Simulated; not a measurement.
# F4Sn, PBE: a self-consistent calculation at fixed positions

Program: an electronic-structure code (development build), plane waves with its own PAW datasets. The cell is a known structure type with other elements put in, then strained and with its atoms displaced. It was generated, and needn't be a real material.

## Input

Lengths are in Å, energies in eV and positions fractional. Keys for the starting density, mixing and convergence are left out.

```yaml
crystal:
  lattice:
    - [-2.916222, 2.922587, 2.955233]
    - [2.907745, -2.967766, 2.991935]
    - [2.901755, 2.953299, -3.000412]
  atoms:
    - { symbol: F, position: [0.28687, 0.338103, 0.303932] }
    - { symbol: F, position: [0.634293, 0.983717, 0.976981] }
    - { symbol: F, position: [0.996067, 0.973132, 0.607545] }
    - { symbol: F, position: [0.994487, 0.617621, 0.996098] }
    - { symbol: Sn, position: [0.016693, 0.017022, 0.969903] }
kpoints:
  mp_grid: { grid: [4, 4, 5], shift: [0.0, 0.0, 0.5] }
magnetization:
  spin_polarized: false
scf:
  occupations: { method: fermi_dirac }
  lower_state_search: "off"
hamiltonian:
  pseudopotentials: { kind: paw }
  xc: pbe
basis:
  ecutwfc: 420
```

## Result

- Free energy: -9254.6675 eV per cell, -1850.9335 eV per atom (its zero depends on the PAW datasets)
- Energy extrapolated to zero smearing: -9254.6675 eV per cell
- Valence electrons: 42
- k-points at the start of the run: 42
- Spin: not polarised

Electrons near each atom are the smooth valence density's integral over a sphere (radii in Å: F 0.96, Sn 1.40). The spheres may overlap, only waves up to 11 Å⁻¹ are summed, and the values aren't ionic charges.

| Atom | Electrons |
|---|---|
| F 1 | 7.01 |
| F 2 | 6.71 |
| F 3 | 6.80 |
| F 4 | 6.65 |
| Sn 5 | 14.24 |

Long-wave Fourier components of the smooth valence density, as its integral over the cell times exp(-iG·r), in electrons:

| h k l | d, Å | Re | Im |
|---|---|---|---|
| 0 1 -1 | 4.212 | 13.1 | -4.76 |
| 1 0 -1 | 4.162 | 13.6 | -0.86 |
| 0 1 0 | 4.149 | 14.2 | -0.38 |
| 1 0 0 | 4.148 | 16.6 | -2.00 |
| 1 -1 0 | 4.141 | 13.7 | 1.80 |
| 0 0 1 | 4.121 | 15.1 | 0.93 |
| 1 1 -1 | 2.973 | -6.00 | -4.31 |
| 1 -1 1 | 2.938 | -3.50 | 0.07 |
| 1 -1 -1 | 2.905 | -6.65 | 1.19 |
| 1 1 -2 | 2.426 | 4.58 | 7.99 |
| 0 2 -1 | 2.425 | 5.39 | -14.7 |
| 1 -2 1 | 2.414 | 5.13 | 17.0 |
| 0 1 -2 | 2.408 | 6.89 | 8.96 |
| 2 0 -1 | 2.405 | 5.46 | -15.0 |

This state isn't known to be the ground state.
